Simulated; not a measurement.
# Sb4Ru2, r2SCANh: a self-consistent calculation at fixed positions

Program: an electronic-structure code (development build), plane waves with its own PAW datasets. The cell is a known structure type with other elements put in, then strained and with its atoms displaced. It was generated, and needn't be a real material.

## Input

Lengths are in Å, energies in eV and positions fractional. Keys for the starting density, mixing and convergence are left out.

```yaml
crystal:
  lattice:
    - [5.851942, -0.013499, -0.0028]
    - [-0.015191, 6.589607, 0.01068]
    - [-0.001514, 0.005131, 3.150478]
  atoms:
    - { symbol: Sb, position: [0.186126, 0.351861, 0.000172] }
    - { symbol: Sb, position: [0.825857, 0.64659, 0.99439] }
    - { symbol: Sb, position: [0.676226, 0.141832, 0.461935] }
    - { symbol: Sb, position: [0.312647, 0.848716, 0.522517] }
    - { symbol: Ru, position: [0.996414, 0.016004, 0.002063] }
    - { symbol: Ru, position: [0.493596, 0.509394, 0.469124] }
kpoints:
  mp_grid: { grid: [2, 2, 4], shift: [0, 0, 0] }
magnetization:
  spin_polarized: false
scf:
  occupations: { method: fermi_dirac }
hamiltonian:
  pseudopotentials: { kind: paw }
  xc: r2scanh
basis:
  ecutwfc: 500
```

## Result

The hybrid ran on the mesh above. Its free energy and density were then corrected to a 3×3×6 mesh, by adding the change that an r2SCAN run showed between the two meshes.

- Free energy: -37778.0558 eV per cell, -6296.3426 eV per atom (its zero depends on the PAW datasets)
- Valence electrons: 92
- k-points at the start of the run: 12
- Spin: not polarised

Electrons near each atom are the smooth valence density's integral over a sphere (radii in Å: Sb 1.40, Ru 1.40). The spheres may overlap, only waves up to 11 Å⁻¹ are summed, and the values aren't ionic charges.

| Atom | Electrons |
|---|---|
| Sb 1 | 13.35 |
| Sb 2 | 13.26 |
| Sb 3 | 13.30 |
| Sb 4 | 13.30 |
| Ru 5 | 15.49 |
| Ru 6 | 15.47 |

Long-wave Fourier components of the smooth valence density, as its integral over the cell times exp(-iG·r), in electrons:

| h k l | d, Å | Re | Im |
|---|---|---|---|
| 0 1 0 | 6.590 | 0.05 | -0.21 |
| 1 0 0 | 5.852 | 0.25 | -1.01 |
| 1 -1 0 | 4.386 | 13.4 | 2.24 |
| 1 1 0 | 4.366 | 13.5 | 0.20 |
| 0 2 0 | 3.295 | 10.3 | -3.71 |
| 0 0 1 | 3.151 | 0.54 | -2.69 |
| 2 0 0 | 2.926 | -3.53 | 1.25 |
| 1 -2 0 | 2.877 | -29.9 | 1.70 |
| 1 2 0 | 2.865 | 29.3 | 0.27 |
| 0 1 1 | 2.846 | -4.73 | -1.02 |
| 0 1 -1 | 2.839 | 0.62 | -2.85 |
| 1 0 -1 | 2.775 | 29.3 | -1.52 |
| 1 0 1 | 2.773 | 34.3 | 2.88 |
| 2 -1 0 | 2.679 | 19.3 | -1.11 |

This state isn't known to be the ground state.
